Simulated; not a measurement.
# O3NbMo, LC-ωPBE: a self-consistent calculation at fixed positions

Program: an electronic-structure code (development build), plane waves with its own PAW datasets. The cell is a known structure type with other elements put in, at an estimated volume, with no exact symmetry. It was generated, and needn't be a real material.

## Input

Lengths are in Å, energies in eV and positions fractional. Keys for the starting density, mixing and convergence are left out.

```yaml
crystal:
  lattice:
    - [5.209274, 0.0, 0.0]
    - [2.491146, 5.091817, 0.0]
    - [-2.524849, 1.203203, 4.333447]
  atoms:
    - { symbol: O, position: [0.3546, 0.2248, 0.9717] }
    - { symbol: Nb, position: [0.2087, 0.9368, 0.852], spin: 1.0 }
    - { symbol: O, position: [0.0112, 0.7636, 0.5628] }
    - { symbol: O, position: [0.2734, 0.7679, 0.2073] }
    - { symbol: Mo, position: [0.2214, 0.429, 0.3612], spin: -2.0 }
kpoints:
  mp_grid: { grid: [5, 4, 4], shift: [0, 0, 0] }
magnetization:
  spin_polarized: true
scf:
  occupations: { method: fermi_dirac, width: 0.0546 }
hamiltonian:
  pseudopotentials: { kind: paw }
  xc: lc_wpbe
basis:
  ecutwfc: 420
```

## Result

- Free energy: -11205.2341 eV per cell, -2241.0468 eV per atom (its zero depends on the PAW datasets)
- Energy extrapolated to zero smearing: -11205.2341 eV per cell
- Valence electrons: 45
- k-points at the start of the run: 42
- Spin: collinear
- Total spin moment of the cell: about -3.0 μB

Electrons near each atom are the smooth valence density's integral over a sphere (radii in Å: O 0.95, Nb 1.40, Mo 1.40). The spheres may overlap, only waves up to 11 Å⁻¹ are summed, and the values aren't ionic charges. The spin moments are the program's own, from other spheres that don't overlap.

| Atom | Electrons | Spin moment, μB |
|---|---|---|
| O 1 | 5.55 | -0.03 |
| Nb 2 | 11.50 | 0.29 |
| O 3 | 5.67 | -0.04 |
| O 4 | 5.67 | -0.03 |
| Mo 5 | 11.98 | -2.47 |

Long-wave Fourier components of the smooth valence density, as its integral over the cell times exp(-iG·r), in electrons:

| h k l | d, Å | Re | Im |
|---|---|---|---|
| 0 1 0 | 4.906 | 1.08 | 4.72 |
| 0 0 1 | 4.333 | 0.78 | -2.72 |
| 1 0 -1 | 4.292 | -3.28 | -6.88 |
| 1 1 0 | 4.291 | 0.85 | 7.78 |
| 1 0 0 | 3.932 | 5.05 | -26.9 |
| 1 1 -1 | 3.805 | -4.64 | -14.2 |
| 0 1 1 | 3.790 | 8.74 | 7.92 |
| 0 1 -1 | 2.887 | 9.40 | -13.2 |
| 1 -1 -1 | 2.856 | -12.8 | -9.88 |
| 1 2 0 | 2.806 | 10.6 | 2.79 |
| 1 1 1 | 2.617 | 6.21 | -6.72 |
| 2 1 -1 | 2.603 | -4.62 | -5.08 |
| 1 0 -2 | 2.579 | -10.2 | 3.80 |
| 1 -1 0 | 2.514 | -0.29 | -5.88 |

This state isn't known to be the ground state.
